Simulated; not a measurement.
# Ru2PrSb2, PBE: a self-consistent calculation at fixed positions

Program: an electronic-structure code (development build), plane waves with its own PAW datasets. The cell is a known structure type with other elements put in, then strained and with its atoms displaced. It was generated, and needn't be a real material.

## Input

Lengths are in Å, energies in eV and positions fractional. Keys for the starting density, mixing and convergence are left out.

```yaml
crystal:
  lattice:
    - [-0.020789, 4.550912, -0.05635]
    - [4.52374, -0.020789, -0.006197]
    - [2.25857, 2.329567, -5.4587]
  atoms:
    - { symbol: Ru, position: [0.858174, 0.277668, 0.488496], spin: 2, spin_axis: [1.0, 0.0, 0.0] }
    - { symbol: Ru, position: [0.245201, 0.761924, 0.505538], spin: 2, spin_axis: [-0.5, 0.86602, 0.0] }
    - { symbol: Pr, position: [0.99013, 0.987244, 0.029787], spin: 2, spin_axis: [-0.49999, -0.86603, 0.0] }
    - { symbol: Sb, position: [0.393189, 0.372868, 0.227146] }
    - { symbol: Sb, position: [0.585146, 0.648684, 0.745429] }
kpoints:
  mp_grid: { grid: [4, 4, 4], shift: [0.0, 0.5, 0.5] }
magnetization:
  noncollinear: true
  spin_orbit: false
scf:
  occupations: { method: methfessel_paxton, width: 0.0172 }
hamiltonian:
  pseudopotentials: { kind: paw }
  xc: pbe
basis:
  ecutwfc: 420
```

## Result

- Free energy: -31661.3293 eV per cell, -6332.2659 eV per atom (its zero depends on the PAW datasets)
- Energy extrapolated to zero smearing: -31661.3293 eV per cell
- Valence electrons: 75
- k-points at the start of the run: 32
- Spin: spinor wavefunctions
- Total spin moment of the cell: about (-0.9, -1.9, 0.0) μB

Electrons near each atom are the smooth valence density's integral over a sphere (radii in Å: Ru 1.40, Pr 1.40, Sb 1.40). The spheres may overlap, only waves up to 11 Å⁻¹ are summed, and the values aren't ionic charges. The spin moments are the program's own, under a smooth weight round each atom that overlaps its neighbours', so an atom can show some of a neighbour's spin and they needn't add up to the total.

| Atom | Electrons | Spin moment (x, y, z), μB |
|---|---|---|
| Ru 1 | 15.25 | 0.04, 0.07, 0.00 |
| Ru 2 | 15.16 | 0.03, 0.07, 0.00 |
| Pr 3 | 10.39 | -0.90, -1.82, 0.00 |
| Sb 4 | 13.54 | 0.00, 0.00, 0.00 |
| Sb 5 | 13.40 | 0.00, 0.00, 0.00 |

Long-wave Fourier components of the smooth valence density, as its integral over the cell times exp(-iG·r), in electrons:

| h k l | d, Å | Re | Im |
|---|---|---|---|
| 0 0 1 | 5.426 | -16.3 | -2.21 |
| 1 0 1 | 4.233 | -12.4 | -0.89 |
| 0 1 1 | 4.180 | -9.76 | -1.16 |
| 0 1 0 | 4.171 | -7.46 | 1.76 |
| 1 0 0 | 4.160 | -2.02 | -3.46 |
| 1 -1 0 | 3.223 | 4.84 | 6.31 |
| 1 1 1 | 3.193 | 7.19 | 9.43 |
| 1 0 2 | 2.866 | 21.8 | 0.15 |
| 0 1 2 | 2.829 | 15.3 | -0.62 |
| 0 1 -1 | 2.821 | 18.8 | -0.77 |
| 1 0 -1 | 2.799 | 6.72 | 3.57 |
| 1 -1 1 | 2.789 | 18.8 | -4.96 |
| 1 1 2 | 2.775 | 20.8 | -8.01 |
| 1 -1 -1 | 2.753 | 26.2 | -2.60 |

This state isn't known to be the ground state. An open f shell has many self-consistent states, and a run often ends in a higher one.
